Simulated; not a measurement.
# Ho2S4Li2, r2SCAN: a self-consistent calculation at fixed positions

Program: an electronic-structure code (development build), plane waves with its own PAW datasets. The cell is a known structure type with other elements put in, at an estimated volume. It was generated, and needn't be a real material.

## Input

Lengths are in Å, energies in eV and positions fractional. Keys for the starting density, mixing and convergence are left out.

```yaml
crystal:
  lattice:
    - [3.87763431, 0.0, 0.0]
    - [-3.87763533, 6.71626862, 0.0]
    - [0.0, -2.23875282, 6.41866677]
  atoms:
    - { symbol: Ho, position: [0.0, 0.0, 0.0], spin: 4.0 }
    - { symbol: Ho, position: [0.0, 0.5, 0.0], spin: -4.0 }
    - { symbol: S, position: [0.259, 0.259, 0.777] }
    - { symbol: S, position: [0.259, 0.759, 0.777] }
    - { symbol: S, position: [0.741, 0.241, 0.223] }
    - { symbol: S, position: [0.741, 0.741, 0.223] }
    - { symbol: Li, position: [0.5, 0.0, 0.5] }
    - { symbol: Li, position: [0.5, 0.5, 0.5] }
kpoints:
  mp_grid: { grid: [5, 3, 3], shift: [0.0, 0.0, 0.5] }
magnetization:
  spin_polarized: true
scf:
  occupations: { method: fermi_dirac }
hamiltonian:
  pseudopotentials: { kind: paw }
  xc: r2scan
basis:
  ecutwfc: 500
```

## Result

- Free energy: -26713.9697 eV per cell, -3339.2462 eV per atom (its zero depends on the PAW datasets)
- Energy extrapolated to zero smearing: -26713.9696 eV per cell
- Valence electrons: 72
- k-points at the start of the run: 23
- Spin: collinear
- Total spin moment of the cell: about 0.0 μB

Electrons near each atom are the smooth valence density's integral over a sphere (radii in Å: Ho 1.40, S 1.32, Li 1.40). The spheres may overlap, only waves up to 11 Å⁻¹ are summed, and the values aren't ionic charges. The spin moments are the program's own, from other spheres that don't overlap.

| Atom | Electrons | Spin moment, μB |
|---|---|---|
| Ho 1 | 18.87 | 3.92 |
| Ho 2 | 18.87 | -3.93 |
| S 3 | 5.48 | 0.00 |
| S 4 | 5.48 | 0.00 |
| S 5 | 5.48 | 0.00 |
| S 6 | 5.48 | 0.00 |
| Li 7 | 2.36 | 0.00 |
| Li 8 | 2.36 | 0.00 |

Long-wave Fourier components of the smooth valence density, as its integral over the cell times exp(-iG·r), in electrons:

| h k l | d, Å | Re | Im |
|---|---|---|---|
| 0 0 1 | 6.419 | 35.5 | 0.00 |
| 0 2 -1 | 3.308 | 24.0 | 0.00 |
| 1 0 0 | 3.308 | 24.0 | 0.00 |
| 1 -2 0 | 3.308 | 24.0 | 0.00 |
| 0 0 2 | 3.209 | 20.5 | 0.00 |
| 0 2 0 | 3.171 | 19.7 | 0.00 |
| 1 0 -1 | 3.171 | 19.7 | 0.00 |
| 1 -2 1 | 3.171 | 19.7 | 0.00 |
| 0 2 -2 | 2.754 | 37.6 | 0.00 |
| 1 0 1 | 2.754 | 37.6 | 0.00 |
| 1 -2 -1 | 2.754 | 37.6 | 0.00 |
| 0 2 1 | 2.531 | 18.0 | 0.00 |
| 1 0 -2 | 2.531 | 18.0 | 0.00 |
| 1 -2 2 | 2.531 | 18.0 | 0.00 |

This state isn't known to be the ground state. An open f shell has many self-consistent states, and a run often ends in a higher one.
